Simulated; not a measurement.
# Fe2AlB2, PBE: a self-consistent calculation at fixed positions

Program: an electronic-structure code (development build), plane waves with its own PAW datasets. The cell matches entry 4343330 of the Crystallography Open Database, at 1.010 times its volume per atom.

## Input

Lengths are in Å, energies in eV and positions fractional. Keys for the starting density, mixing and convergence are left out.

```yaml
crystal:
  lattice:
    - [2.931421, 0.0, 0.0]
    - [1.46571, -5.517848, 0.0]
    - [0.0, 0.0, -2.865803]
  atoms:
    - { symbol: Fe, position: [0.14596, 0.70808, 0.0], spin: 4, spin_axis: [1.0, 0.0, 0.0] }
    - { symbol: Fe, position: [0.85404, 0.29192, 0.0], spin: 4, spin_axis: [-0.5, 0.86602, 0.0] }
    - { symbol: Al, position: [0.5, 0.0, 0.5] }
    - { symbol: B, position: [0.7068, 0.5864, 0.5] }
    - { symbol: B, position: [0.2932, 0.4136, 0.5] }
kpoints:
  mp_grid: { grid: [6, 3, 6], shift: [0.5, 0.0, 0.5] }
magnetization:
  noncollinear: true
  spin_orbit: false
scf:
  occupations: { method: fermi_dirac }
hamiltonian:
  pseudopotentials: { kind: paw }
  xc: pbe
basis:
  ecutwfc: 420
```

## Result

- Free energy: -9812.3239 eV per cell, -1962.4648 eV per atom (its zero depends on the PAW datasets)
- Energy extrapolated to zero smearing: -9812.2919 eV per cell
- Valence electrons: 41
- k-points at the start of the run: 27
- Spin: spinor wavefunctions
- Total spin moment of the cell: about (1.3, 2.3, 0.0) μB

Electrons near each atom are the smooth valence density's integral over a sphere (radii in Å: Fe 1.40, Al 1.40, B 1.15). The spheres may overlap, only waves up to 11 Å⁻¹ are summed, and the values aren't ionic charges. The spin moments are the program's own, under a smooth weight round each atom that overlaps its neighbours', so an atom can show some of a neighbour's spin and they needn't add up to the total.

| Atom | Electrons | Spin moment (x, y, z), μB |
|---|---|---|
| Fe 1 | 16.40 | 0.65, 1.12, 0.00 |
| Fe 2 | 16.40 | 0.65, 1.12, 0.00 |
| Al 3 | 2.57 | -0.01, -0.01, 0.00 |
| B 4 | 3.44 | 0.06, 0.10, 0.00 |
| B 5 | 3.44 | 0.06, 0.10, 0.00 |

Long-wave Fourier components of the smooth valence density, as its integral over the cell times exp(-iG·r), in electrons:

| h k l | d, Å | Re | Im |
|---|---|---|---|
| 0 1 0 | 5.518 | -9.65 | 0.00 |
| 0 0 1 | 2.866 | 19.3 | 0.00 |
| 1 0 0 | 2.833 | 12.4 | 0.00 |
| 1 1 0 | 2.833 | 12.4 | 0.00 |
| 0 2 0 | 2.759 | -17.4 | 0.00 |
| 0 1 1 | 2.543 | -3.75 | 0.00 |
| 0 1 -1 | 2.543 | -3.75 | 0.00 |
| 1 2 0 | 2.292 | -16.4 | 0.00 |
| 1 -1 0 | 2.292 | -16.4 | 0.00 |
| 1 0 1 | 2.015 | 10.4 | 0.00 |
| 1 0 -1 | 2.015 | 10.4 | 0.00 |
| 1 1 1 | 2.015 | 10.4 | 0.00 |
| 1 1 -1 | 2.015 | 10.4 | 0.00 |
| 0 2 1 | 1.988 | -14.7 | 0.00 |

This state isn't known to be the ground state.
